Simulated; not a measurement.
# Hg2In4S8, PBE: a self-consistent calculation at fixed positions

Program: an electronic-structure code (development build), plane waves with its own PAW datasets. The cell is strained, with displaced atoms. It was generated, and needn't be a real material.

## Input

Lengths are in Å, energies in eV and positions fractional. Keys for the starting density, mixing and convergence are left out.

```yaml
crystal:
  lattice:
    - [-0.028381, 5.365805, 5.39337]
    - [5.359099, -0.029707, 5.394695]
    - [5.348722, 5.356754, -0.01933]
  atoms:
    - { symbol: Hg, position: [0.02917, 0.972182, 0.992823] }
    - { symbol: Hg, position: [0.25035, 0.229714, 0.290023] }
    - { symbol: In, position: [0.634896, 0.644843, 0.61535] }
    - { symbol: In, position: [0.116445, 0.654287, 0.646228] }
    - { symbol: In, position: [0.645054, 0.617449, 0.12023] }
    - { symbol: In, position: [0.617673, 0.102252, 0.602627] }
    - { symbol: S, position: [0.330907, 0.387084, 0.407994] }
    - { symbol: S, position: [0.376015, 0.874795, 0.893125] }
    - { symbol: S, position: [0.365993, 0.363371, 0.82829] }
    - { symbol: S, position: [0.881599, 0.383197, 0.874698] }
    - { symbol: S, position: [0.89696, 0.361195, 0.364242] }
    - { symbol: S, position: [0.876356, 0.837122, 0.87511] }
    - { symbol: S, position: [0.391895, 0.830372, 0.356968] }
    - { symbol: S, position: [0.909712, 0.875669, 0.386928] }
kpoints:
  mp_grid: { grid: [3, 3, 3], shift: [0.5, 0.0, 0.0] }
magnetization:
  spin_polarized: false
scf:
  occupations: { method: fermi_dirac }
  lower_state_search: "off"
hamiltonian:
  pseudopotentials: { kind: paw }
  xc: pbe
basis:
  ecutwfc: 420
```

## Result

- Free energy: -57236.8728 eV per cell, -4088.3481 eV per atom (its zero depends on the PAW datasets)
- Energy extrapolated to zero smearing: -57236.8702 eV per cell
- Valence electrons: 140
- k-points at the start of the run: 14
- Spin: not polarised

Electrons near each atom are the smooth valence density's integral over a sphere (radii in Å: Hg 1.40, In 1.40, S 1.32). The spheres may overlap, only waves up to 11 Å⁻¹ are summed, and the values aren't ionic charges.

| Atom | Electrons |
|---|---|
| Hg 1 | 18.83 |
| Hg 2 | 18.90 |
| In 3 | 11.24 |
| In 4 | 11.75 |
| In 5 | 11.50 |
| In 6 | 11.42 |
| S 7 | 5.49 |
| S 8 | 5.58 |
| S 9 | 5.32 |
| S 10 | 5.31 |
| S 11 | 5.46 |
| S 12 | 5.56 |
| S 13 | 5.42 |
| S 14 | 5.43 |

Long-wave Fourier components of the smooth valence density, as the integral over the cell of the density times exp(-iG·r), in electrons:

| h k l | d, Å | Re | Im |
|---|---|---|---|
| 0 1 0 | 6.231 | 5.08 | 5.54 |
| 1 0 0 | 6.229 | 5.42 | -5.88 |
| 0 0 1 | 6.215 | -3.62 | -0.12 |
| 1 1 1 | 6.185 | 1.09 | -3.41 |
| 1 1 0 | 5.404 | -4.76 | -2.57 |
| 1 0 1 | 5.376 | 3.38 | 2.49 |
| 0 1 1 | 5.368 | -5.14 | 6.17 |
| 0 1 -1 | 3.818 | 27.9 | 7.01 |
| 1 0 -1 | 3.815 | 28.2 | 0.51 |
| 1 -1 0 | 3.812 | 28.3 | -7.57 |
| 2 1 1 | 3.804 | 27.7 | 0.42 |
| 1 2 1 | 3.802 | 29.6 | -4.82 |
| 1 1 2 | 3.785 | 27.3 | -3.42 |
| 1 1 -1 | 3.259 | 31.4 | -23.9 |

This state isn't known to be the ground state.
